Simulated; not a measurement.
# Sm2In4Ir2, PBE: a self-consistent calculation at fixed positions

Program: an electronic-structure code (development build), plane waves with its own PAW datasets. The cell is a known structure type with other elements put in, then strained and with its atoms displaced. It was generated, and needn't be a real material.

## Input

Lengths are in Å, energies in eV and positions fractional. Keys for the starting density, mixing and convergence are left out.

```yaml
crystal:
  lattice:
    - [4.293759, 0.004837, -0.067368]
    - [2.141308, -4.981466, 0.023732]
    - [0.121219, 0.089687, -7.464351]
  atoms:
    - { symbol: Sm, position: [0.064838, 0.880916, 0.744707] }
    - { symbol: Sm, position: [0.936438, 0.138685, 0.260855] }
    - { symbol: In, position: [0.360003, 0.272338, 0.9457] }
    - { symbol: In, position: [0.635044, 0.715818, 0.444625] }
    - { symbol: In, position: [0.634011, 0.708671, 0.058378] }
    - { symbol: In, position: [0.350453, 0.285802, 0.556512] }
    - { symbol: Ir, position: [0.773306, 0.433193, 0.755938] }
    - { symbol: Ir, position: [0.220426, 0.570809, 0.254669] }
kpoints:
  mp_grid: { grid: [5, 4, 3], shift: [0.0, 0.5, 0.5] }
magnetization:
  spin_polarized: false
scf:
  occupations: { method: fermi_dirac }
  lower_state_search: "off"
hamiltonian:
  pseudopotentials: { kind: paw }
  xc: pbe
basis:
  ecutwfc: 420
```

## Result

- Free energy: -62745.2136 eV per cell, -7843.1517 eV per atom (its zero depends on the PAW datasets)
- Energy extrapolated to zero smearing: -62744.4339 eV per cell
- Valence electrons: 118
- k-points at the start of the run: 30
- Spin: not polarised

Electrons near each atom are the smooth valence density's integral over a sphere (radii in Å: Sm 1.40, In 1.40, Ir 1.40). The spheres may overlap, only waves up to 11 Å⁻¹ are summed, and the values aren't ionic charges.

| Atom | Electrons |
|---|---|
| Sm 1 | 13.84 |
| Sm 2 | 13.84 |
| In 3 | 11.75 |
| In 4 | 11.80 |
| In 5 | 11.79 |
| In 6 | 11.79 |
| Ir 7 | 16.20 |
| Ir 8 | 16.21 |

Long-wave Fourier components of the smooth valence density, as its integral over the cell times exp(-iG·r), in electrons:

| h k l | d, Å | Re | Im |
|---|---|---|---|
| 0 0 1 | 7.460 | -1.34 | -0.18 |
| 0 1 0 | 4.983 | -17.0 | -0.96 |
| 0 1 -1 | 4.189 | -7.94 | -1.65 |
| 0 1 1 | 4.099 | 6.86 | 0.91 |
| 1 0 0 | 3.944 | 0.39 | -0.77 |
| 1 1 0 | 3.940 | 3.53 | -2.63 |
| 0 0 2 | 3.730 | -17.5 | 1.89 |
| 1 0 1 | 3.544 | -7.14 | 0.75 |
| 1 1 1 | 3.513 | 4.31 | -0.61 |
| 1 1 -1 | 3.455 | -5.64 | -1.05 |
| 1 0 -1 | 3.433 | 4.32 | 0.87 |
| 0 1 -2 | 3.020 | 0.09 | 0.35 |
| 0 1 2 | 2.953 | 2.89 | -0.02 |
| 1 0 2 | 2.764 | -32.2 | 0.21 |

This state isn't known to be the ground state.
